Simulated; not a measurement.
# NdB2Au2, r2SCAN: a self-consistent calculation at fixed positions

Program: an electronic-structure code (development build), plane waves with its own PAW datasets. The cell is a known structure type with other elements put in, at an estimated volume. It was generated, and needn't be a real material.

## Input

Lengths are in Å, energies in eV and positions fractional. Keys for the starting density, mixing and convergence are left out.

```yaml
crystal:
  lattice:
    - [0.0, 4.00175, 0.0]
    - [4.00175, 0.0, 0.0]
    - [2.000875, 2.000875, -4.696543]
  atoms:
    - { symbol: Nd, position: [0.0, 0.0, 0.0] }
    - { symbol: B, position: [0.39, 0.39, 0.22] }
    - { symbol: B, position: [0.61, 0.61, 0.78] }
    - { symbol: Au, position: [0.75, 0.25, 0.5] }
    - { symbol: Au, position: [0.25, 0.75, 0.5] }
kpoints:
  mp_grid: { grid: [5, 5, 4], shift: [0.0, 0.0, 0.5] }
magnetization:
  spin_polarized: false
scf:
  occupations: { method: fermi_dirac, width: 0.017 }
  lower_state_search: standard
hamiltonian:
  pseudopotentials: { kind: paw }
  xc: r2scan
basis:
  ecutwfc: 500
```

## Result

- Free energy: -33982.5628 eV per cell, -6796.5126 eV per atom (its zero depends on the PAW datasets)
- Energy extrapolated to zero smearing: -33982.5559 eV per cell
- Valence electrons: 58
- k-points at the start of the run: 30
- Spin: not polarised

Electrons near each atom are the smooth valence density's integral over a sphere (radii in Å: Nd 1.40, B 1.15, Au 1.40). The spheres may overlap, only waves up to 11 Å⁻¹ are summed, and the values aren't ionic charges.

| Atom | Electrons |
|---|---|
| Nd 1 | 11.56 |
| B 2 | 2.59 |
| B 3 | 2.59 |
| Au 4 | 18.14 |
| Au 5 | 18.14 |

Long-wave Fourier components of the smooth valence density, as its integral over the cell times exp(-iG·r), in electrons:

| h k l | d, Å | Re | Im |
|---|---|---|---|
| 0 0 1 | 4.697 | -20.0 | 0.00 |
| 0 1 0 | 3.682 | 5.42 | 0.00 |
| 0 1 1 | 3.682 | 5.42 | 0.00 |
| 1 0 0 | 3.682 | 5.42 | 0.00 |
| 1 0 1 | 3.682 | 5.42 | 0.00 |
| 1 1 1 | 2.830 | -13.8 | 0.00 |
| 1 -1 0 | 2.830 | -13.8 | 0.00 |
| 0 1 2 | 2.466 | 5.62 | 0.00 |
| 0 1 -1 | 2.466 | 5.62 | 0.00 |
| 1 0 2 | 2.466 | 5.62 | 0.00 |
| 1 0 -1 | 2.466 | 5.62 | 0.00 |
| 1 1 0 | 2.424 | 23.7 | 0.00 |
| 1 1 2 | 2.424 | 23.7 | 0.00 |
| 1 -1 1 | 2.424 | 23.7 | 0.00 |

This state isn't known to be the ground state.
